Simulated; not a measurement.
# CY2, a composed functional: a self-consistent calculation at fixed positions

Program: an electronic-structure code (development build), plane waves with its own PAW datasets. The cell is a slab in vacuum. It was generated, and needn't be a real material.

## Input

Lengths are in Å, energies in eV and positions fractional. Keys for the starting density, mixing and convergence are left out.

```yaml
crystal:
  lattice:
    - [6.32756, 0.0, 0.0]
    - [-1.004925, 3.482087, 0.0]
    - [0.0, 0.0, 14.99074]
  atoms:
    - { symbol: C, position: [0.986468, 0.069572, 0.023659] }
    - { symbol: "Y", position: [0.736773, 0.449994, 0.075564] }
    - { symbol: "Y", position: [0.148186, 0.136259, 0.18328] }
kpoints:
  mp_grid: { grid: [3, 5, 1], shift: [0.0, 0.0, 0.0] }
magnetization:
  spin_polarized: false
scf:
  occupations: { method: fermi_dirac, width: 0.1338 }
  lower_state_search: "off"
hamiltonian:
  pseudopotentials: { kind: paw }
  xc:
    exchange: { pbe: { weight: 1.0, kappa: 0.71, mu: 0.2291 } }
    correlation: lyp
basis:
  ecutwfc: 420
```

## Result

- Free energy: -7950.0218 eV per cell, -2650.0073 eV per atom (its zero depends on the PAW datasets)
- Energy extrapolated to zero smearing: -7949.8774 eV per cell
- Valence electrons: 26
- k-points at the start of the run: 8
- Spin: not polarised

Electrons near each atom are the smooth valence density's integral over a sphere (radii in Å: C 1.06, Y 1.40). The spheres may overlap, only waves up to 11 Å⁻¹ are summed, and the values aren't ionic charges.

| Atom | Electrons |
|---|---|
| C 1 | 3.32 |
| Y 2 | 8.83 |
| Y 3 | 8.81 |

Long-wave Fourier components of the smooth valence density, as its integral over the cell times exp(-iG·r), in electrons:

| h k l | d, Å | Re | Im |
|---|---|---|---|
| 0 0 1 | 14.991 | 17.7 | -15.0 |
| 0 0 2 | 7.495 | 2.81 | -15.8 |
| 1 0 0 | 6.079 | 8.35 | 2.03 |
| 1 0 1 | 5.634 | 3.02 | 0.12 |
| 1 0 -1 | 5.634 | 7.38 | 9.73 |
| 0 0 3 | 4.997 | -3.53 | -6.94 |
| 1 0 2 | 4.722 | 1.65 | 4.75 |
| 1 0 -2 | 4.722 | -1.80 | 12.7 |
| 1 0 3 | 3.860 | 7.17 | 6.69 |
| 1 0 -3 | 3.860 | -9.53 | 5.87 |
| 0 0 4 | 3.748 | -0.57 | -1.25 |
| 0 1 0 | 3.482 | 0.74 | -7.43 |
| 1 -1 0 | 3.464 | 6.87 | -4.79 |
| 0 1 1 | 3.392 | -5.88 | -5.76 |

This state isn't known to be the ground state.
